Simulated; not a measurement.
# LiMnO2, HSE06: a self-consistent calculation at fixed positions

Program: an electronic-structure code (development build), plane waves with its own PAW datasets. The cell is a known structure type with other elements put in, at an estimated volume. It was generated, and needn't be a real material.

## Input

Lengths are in Å, energies in eV and positions fractional. Keys for the starting density, mixing and convergence are left out.

```yaml
crystal:
  lattice:
    - [1.426457, 2.470695, 0.0]
    - [-1.426457, 2.470695, 0.0]
    - [0.0, -1.64713, 4.746957]
  atoms:
    - { symbol: Li, position: [0.0, 0.0, 0.0], spin: 0.0 }
    - { symbol: Mn, position: [0.5, 0.5, 0.5], spin: 4.5 }
    - { symbol: O, position: [0.2397, 0.2397, 0.7191], spin: 0.0 }
    - { symbol: O, position: [0.7603, 0.7603, 0.2809], spin: 0.0 }
kpoints:
  mp_grid: { grid: [7, 7, 4], shift: [0, 0, 0] }
magnetization:
  spin_polarized: true
scf:
  occupations: { method: fermi_dirac }
hamiltonian:
  pseudopotentials: { kind: paw }
  xc: hse06
basis:
  ecutwfc: 420
```

## Result

- Free energy: -5239.5822 eV per cell, -1309.8955 eV per atom (its zero depends on the PAW datasets)
- Energy extrapolated to zero smearing: -5239.5821 eV per cell
- Valence electrons: 30
- k-points at the start of the run: 60
- Spin: collinear
- Total spin moment of the cell: about 4.0 μB

Electrons near each atom are the smooth valence density's integral over a sphere (radii in Å: Li 1.40, Mn 1.40, O 0.95). The spheres may overlap, only waves up to 11 Å⁻¹ are summed, and the values aren't ionic charges. The spin moments are the program's own, from other spheres that don't overlap.

| Atom | Electrons | Spin moment, μB |
|---|---|---|
| Li 1 | 3.37 | 0.00 |
| Mn 2 | 15.54 | 3.31 |
| O 3 | 5.85 | 0.11 |
| O 4 | 5.85 | 0.11 |

Long-wave Fourier components of the smooth valence density, as its integral over the cell times exp(-iG·r), in electrons:

| h k l | d, Å | Re | Im |
|---|---|---|---|
| 0 0 1 | 4.747 | -12.3 | 0.00 |
| 0 1 0 | 2.434 | -6.72 | 0.00 |
| 1 0 0 | 2.434 | -6.72 | 0.00 |
| 1 1 -1 | 2.434 | -6.76 | 0.00 |
| 0 0 2 | 2.373 | 3.45 | 0.00 |
| 1 1 0 | 2.334 | 2.91 | 0.00 |
| 0 1 -1 | 2.334 | 2.92 | 0.00 |
| 1 0 -1 | 2.334 | 2.92 | 0.00 |
| 0 1 1 | 2.030 | 15.1 | 0.00 |
| 1 0 1 | 2.030 | 15.1 | 0.00 |
| 1 1 -2 | 2.030 | 15.3 | 0.00 |
| 1 1 1 | 1.866 | -3.74 | 0.00 |
| 0 1 -2 | 1.866 | -3.81 | 0.00 |
| 1 0 -2 | 1.866 | -3.81 | 0.00 |

This state isn't known to be the ground state.
